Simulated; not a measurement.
# Zn2Fe4O8, PBEsol: a self-consistent calculation at fixed positions

Program: an electronic-structure code (development build), plane waves with its own PAW datasets. The cell matches entry 9012441 of the Crystallography Open Database, at 1.031 times its volume per atom.

## Input

Lengths are in Å, energies in eV and positions fractional. Keys for the starting density, mixing and convergence are left out.

```yaml
crystal:
  lattice:
    - [0.0, 4.25067866, 4.25067866]
    - [4.25067866, 0.0, 4.25067866]
    - [4.25067866, 4.25067866, 0.0]
  atoms:
    - { symbol: Zn, position: [0.0, 0.0, 0.0] }
    - { symbol: Zn, position: [0.25, 0.25, 0.25] }
    - { symbol: Fe, position: [0.625, 0.625, 0.625] }
    - { symbol: Fe, position: [0.125, 0.625, 0.625] }
    - { symbol: Fe, position: [0.625, 0.625, 0.125] }
    - { symbol: Fe, position: [0.625, 0.125, 0.625] }
    - { symbol: O, position: [0.38, 0.38, 0.38] }
    - { symbol: O, position: [0.39, 0.87, 0.87] }
    - { symbol: O, position: [0.38, 0.38, 0.86] }
    - { symbol: O, position: [0.87, 0.39, 0.87] }
    - { symbol: O, position: [0.86, 0.38, 0.38] }
    - { symbol: O, position: [0.87, 0.87, 0.87] }
    - { symbol: O, position: [0.38, 0.86, 0.38] }
    - { symbol: O, position: [0.87, 0.87, 0.39] }
kpoints:
  mp_grid: { grid: [4, 4, 4], shift: [0.0, 0.0, 0.0] }
magnetization:
  spin_polarized: false
scf:
  occupations: { method: fermi_dirac }
  lower_state_search: "off"
hamiltonian:
  pseudopotentials: { kind: paw }
  xc: pbesol
basis:
  ecutwfc: 420
```

## Result

- Free energy: -28837.8783 eV per cell, -2059.8484 eV per atom (its zero depends on the PAW datasets)
- Energy extrapolated to zero smearing: -28837.5034 eV per cell
- Valence electrons: 136
- k-points at the start of the run: 8
- Spin: not polarised

Electrons near each atom are the smooth valence density's integral over a sphere (radii in Å: Zn 1.40, Fe 1.40, O 0.95). The spheres may overlap, only waves up to 11 Å⁻¹ are summed, and the values aren't ionic charges.

| Atom | Electrons |
|---|---|
| Zn 1 | 12.11 |
| Zn 2 | 12.11 |
| Fe 3 | 15.74 |
| Fe 4 | 15.74 |
| Fe 5 | 15.74 |
| Fe 6 | 15.74 |
| O 7 | 5.58 |
| O 8 | 5.58 |
| O 9 | 5.58 |
| O 10 | 5.58 |
| O 11 | 5.58 |
| O 12 | 5.58 |
| O 13 | 5.58 |
| O 14 | 5.58 |

Long-wave Fourier components of the smooth valence density, as its integral over the cell times exp(-iG·r), in electrons:

| h k l | d, Å | Re | Im |
|---|---|---|---|
| 0 0 1 | 4.908 | -10.7 | 10.7 |
| 0 1 0 | 4.908 | -10.7 | 10.7 |
| 1 0 0 | 4.908 | -10.7 | 10.7 |
| 1 1 1 | 4.908 | -10.7 | -10.7 |
| 0 1 -1 | 3.006 | 16.9 | 0.00 |
| 1 0 -1 | 3.006 | 16.9 | 0.00 |
| 1 1 2 | 3.006 | 16.9 | 0.00 |
| 1 2 1 | 3.006 | 16.9 | 0.00 |
| 1 -1 0 | 3.006 | 16.9 | 0.00 |
| 2 1 1 | 3.006 | 16.9 | 0.00 |
| 0 1 2 | 2.563 | 21.9 | 21.9 |
| 0 2 1 | 2.563 | 21.9 | 21.9 |
| 1 0 2 | 2.563 | 21.9 | 21.9 |
| 1 1 -1 | 2.563 | 21.9 | -21.9 |

This state isn't known to be the ground state.
